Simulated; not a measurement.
# Nb2Nd2O8, r2SCAN: a self-consistent calculation at fixed positions

Program: an electronic-structure code (development build), plane waves with its own PAW datasets. The cell is a known structure type with other elements put in, then strained and with its atoms displaced. It was generated, and needn't be a real material.

## Input

Lengths are in Å, energies in eV and positions fractional. Keys for the starting density, mixing and convergence are left out.

```yaml
crystal:
  lattice:
    - [-0.002883, 5.381186, -0.025965]
    - [5.380414, -0.002883, -0.006865]
    - [2.696143, 2.717054, -5.773883]
  atoms:
    - { symbol: Nb, position: [0.376283, 0.129293, 0.752887] }
    - { symbol: Nb, position: [0.62147, 0.87653, 0.249639] }
    - { symbol: Nd, position: [0.863378, 0.621773, 0.749168] }
    - { symbol: Nd, position: [0.13184, 0.387503, 0.247054] }
    - { symbol: O, position: [0.212999, 0.371168, 0.578689] }
    - { symbol: O, position: [0.861849, 0.204091, 0.082682] }
    - { symbol: O, position: [0.711292, 0.055351, 0.583315] }
    - { symbol: O, position: [0.538894, 0.694513, 0.075665] }
    - { symbol: O, position: [0.780245, 0.618901, 0.421212] }
    - { symbol: O, position: [0.111531, 0.794671, 0.922539] }
    - { symbol: O, position: [0.294642, 0.948191, 0.425764] }
    - { symbol: O, position: [0.451354, 0.274162, 0.918047] }
kpoints:
  mp_grid: { grid: [4, 4, 3], shift: [0.5, 0.5, 0.0] }
magnetization:
  spin_polarized: false
scf:
  occupations: { method: fermi_dirac }
  lower_state_search: standard
hamiltonian:
  pseudopotentials: { kind: paw }
  xc: r2scan
basis:
  ecutwfc: 500
```

## Result

- Free energy: -28379.6858 eV per cell, -2364.9738 eV per atom (its zero depends on the PAW datasets)
- Energy extrapolated to zero smearing: -28379.2885 eV per cell
- Valence electrons: 102
- k-points at the start of the run: 24
- Spin: not polarised

Electrons near each atom are the smooth valence density's integral over a sphere (radii in Å: Nb 1.40, Nd 1.40, O 0.95). The spheres may overlap, only waves up to 11 Å⁻¹ are summed, and the values aren't ionic charges.

| Atom | Electrons |
|---|---|
| Nb 1 | 12.45 |
| Nb 2 | 12.20 |
| Nd 3 | 11.39 |
| Nd 4 | 11.41 |
| O 5 | 5.77 |
| O 6 | 5.79 |
| O 7 | 5.77 |
| O 8 | 5.74 |
| O 9 | 5.76 |
| O 10 | 5.74 |
| O 11 | 5.77 |
| O 12 | 5.85 |

Long-wave Fourier components of the smooth valence density, as its integral over the cell times exp(-iG·r), in electrons:

| h k l | d, Å | Re | Im |
|---|---|---|---|
| 0 0 1 | 5.757 | 0.29 | 0.33 |
| 1 0 1 | 4.893 | 1.62 | 0.11 |
| 0 1 1 | 4.879 | 3.73 | 0.94 |
| 0 1 0 | 4.870 | 1.58 | -0.41 |
| 1 0 0 | 4.857 | -3.84 | 0.52 |
| 1 -1 0 | 3.807 | 0.00 | -0.74 |
| 1 1 1 | 3.803 | 0.94 | 0.18 |
| 1 1 2 | 3.186 | 28.9 | -2.28 |
| 1 -1 1 | 3.183 | 28.8 | 0.66 |
| 1 -1 -1 | 3.168 | -27.8 | -1.53 |
| 1 1 0 | 3.160 | -26.9 | 0.63 |
| 1 0 2 | 3.139 | 6.82 | -0.81 |
| 0 1 2 | 3.128 | -6.28 | 0.93 |
| 0 1 -1 | 3.121 | -6.82 | -0.71 |

This state isn't known to be the ground state.
